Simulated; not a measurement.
# In2AuS4, a composed functional: a self-consistent calculation at fixed positions

Program: an electronic-structure code (development build), plane waves with its own PAW datasets. The cell is a known structure type with other elements put in, at an estimated volume. It was generated, and needn't be a real material.

## Input

Lengths are in Å, energies in eV and positions fractional. Keys for the starting density, mixing and convergence are left out.

```yaml
crystal:
  lattice:
    - [0.0, 5.630993, 0.0]
    - [5.630993, 0.0, 0.0]
    - [2.815497, 2.815497, -5.263665]
  atoms:
    - { symbol: In, position: [0.5, 0.5, 0.0] }
    - { symbol: Au, position: [0.0, 0.0, 0.0] }
    - { symbol: In, position: [0.75, 0.25, 0.5] }
    - { symbol: S, position: [0.397, 0.417, 0.726] }
    - { symbol: S, position: [0.583, 0.123, 0.274] }
    - { symbol: S, position: [0.877, 0.857, 0.726] }
    - { symbol: S, position: [0.143, 0.603, 0.274] }
kpoints:
  mp_grid: { grid: [4, 4, 4], shift: [0.0, 0.0, 0.0] }
magnetization:
  spin_polarized: false
scf:
  occupations: { method: fermi_dirac }
  lower_state_search: "off"
hamiltonian:
  pseudopotentials: { kind: paw }
  xc:
    exchange: { pbe: { weight: 1.0, kappa: 0.733, mu: 0.1708 } }
    correlation: lda
basis:
  ecutwfc: 420
```

## Result

- Free energy: -28021.3078 eV per cell, -4003.0440 eV per atom (its zero depends on the PAW datasets)
- Energy extrapolated to zero smearing: -28021.2150 eV per cell
- Valence electrons: 69
- k-points at the start of the run: 14
- Spin: not polarised

Electrons near each atom are the smooth valence density's integral over a sphere (radii in Å: In 1.40, Au 1.40, S 1.32). The spheres may overlap, only waves up to 11 Å⁻¹ are summed, and the values aren't ionic charges.

| Atom | Electrons |
|---|---|
| In 1 | 11.89 |
| Au 2 | 17.73 |
| In 3 | 11.73 |
| S 4 | 5.42 |
| S 5 | 5.42 |
| S 6 | 5.42 |
| S 7 | 5.42 |

Long-wave Fourier components of the smooth valence density, as its integral over the cell times exp(-iG·r), in electrons:

| h k l | d, Å | Re | Im |
|---|---|---|---|
| 0 0 1 | 5.264 | 13.2 | 0.00 |
| 0 1 0 | 4.965 | 4.00 | -9.33 |
| 0 1 1 | 4.965 | 4.00 | 9.33 |
| 1 0 0 | 4.965 | 4.00 | 9.33 |
| 1 0 1 | 4.965 | 4.00 | -9.33 |
| 1 1 1 | 3.982 | 14.4 | 0.00 |
| 1 -1 0 | 3.982 | 14.4 | 0.00 |
| 1 1 2 | 3.175 | 28.1 | -11.3 |
| 1 1 0 | 3.175 | 28.1 | 11.3 |
| 1 -1 1 | 3.175 | 28.1 | 11.3 |
| 1 -1 -1 | 3.175 | 28.1 | -11.3 |
| 0 1 2 | 2.978 | 5.30 | -7.73 |
| 0 1 -1 | 2.978 | 5.30 | 7.73 |
| 1 0 2 | 2.978 | 5.30 | 7.73 |

This state isn't known to be the ground state.
